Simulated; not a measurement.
# Nb6Rh2, PBE0: a self-consistent calculation at fixed positions

Program: an electronic-structure code (development build), plane waves with its own PAW datasets. The cell is a known structure type with other elements put in, at an estimated volume. It was generated, and needn't be a real material.

## Input

Lengths are in Å, energies in eV and positions fractional. Keys for the starting density, mixing and convergence are left out.

```yaml
crystal:
  lattice:
    - [5.155812, 0.0, 0.0]
    - [0.0, 5.155812, 0.0]
    - [0.0, 0.0, 5.155812]
  atoms:
    - { symbol: Nb, position: [0.25, 0.0, 0.5] }
    - { symbol: Nb, position: [0.5, 0.75, 0.0] }
    - { symbol: Nb, position: [0.75, 0.0, 0.5] }
    - { symbol: Nb, position: [0.5, 0.25, 0.0] }
    - { symbol: Nb, position: [0.0, 0.5, 0.75] }
    - { symbol: Nb, position: [0.0, 0.5, 0.25] }
    - { symbol: Rh, position: [0.0, 0.0, 0.0] }
    - { symbol: Rh, position: [0.5, 0.5, 0.5] }
kpoints:
  mp_grid: { grid: [2, 2, 2], shift: [0, 0, 0] }
magnetization:
  spin_polarized: false
scf:
  occupations: { method: gaussian, width: 0.1279 }
hamiltonian:
  pseudopotentials: { kind: paw }
  xc: pbe0
basis:
  ecutwfc: 420
```

## Result

The hybrid ran on the mesh above. Its free energy and density were then corrected to a 4×4×4 mesh, by adding the change that a PBE run showed between the two meshes.

- Free energy: -40134.6735 eV per cell, -5016.8342 eV per atom (its zero depends on the PAW datasets)
- Valence electrons: 112
- k-points at the start of the run: 4
- Spin: not polarised

Electrons near each atom are the smooth valence density's integral over a sphere (radii in Å: Nb 1.40, Rh 1.40). The spheres may overlap, only waves up to 11 Å⁻¹ are summed, and the values aren't ionic charges.

| Atom | Electrons |
|---|---|
| Nb 1 | 11.43 |
| Nb 2 | 11.43 |
| Nb 3 | 11.43 |
| Nb 4 | 11.43 |
| Nb 5 | 11.43 |
| Nb 6 | 11.43 |
| Rh 7 | 16.44 |
| Rh 8 | 16.44 |

Long-wave Fourier components of the smooth valence density, as its integral over the cell times exp(-iG·r), in electrons:

| h k l | d, Å | Re | Im |
|---|---|---|---|
| 0 1 1 | 3.646 | 8.29 | 0.00 |
| 0 1 -1 | 3.646 | 8.29 | 0.00 |
| 1 0 1 | 3.646 | 8.29 | 0.00 |
| 1 0 -1 | 3.646 | 8.29 | 0.00 |
| 1 1 0 | 3.646 | 8.29 | 0.00 |
| 1 -1 0 | 3.646 | 8.29 | 0.00 |
| 0 0 2 | 2.578 | 30.0 | 0.00 |
| 0 2 0 | 2.578 | 30.0 | 0.00 |
| 2 0 0 | 2.578 | 30.0 | 0.00 |
| 0 1 2 | 2.306 | 18.7 | 0.00 |
| 0 1 -2 | 2.306 | 18.7 | 0.00 |
| 0 2 1 | 2.306 | -18.7 | 0.00 |
| 0 2 -1 | 2.306 | -18.7 | 0.00 |
| 1 0 2 | 2.306 | -18.7 | 0.00 |

This state isn't known to be the ground state.
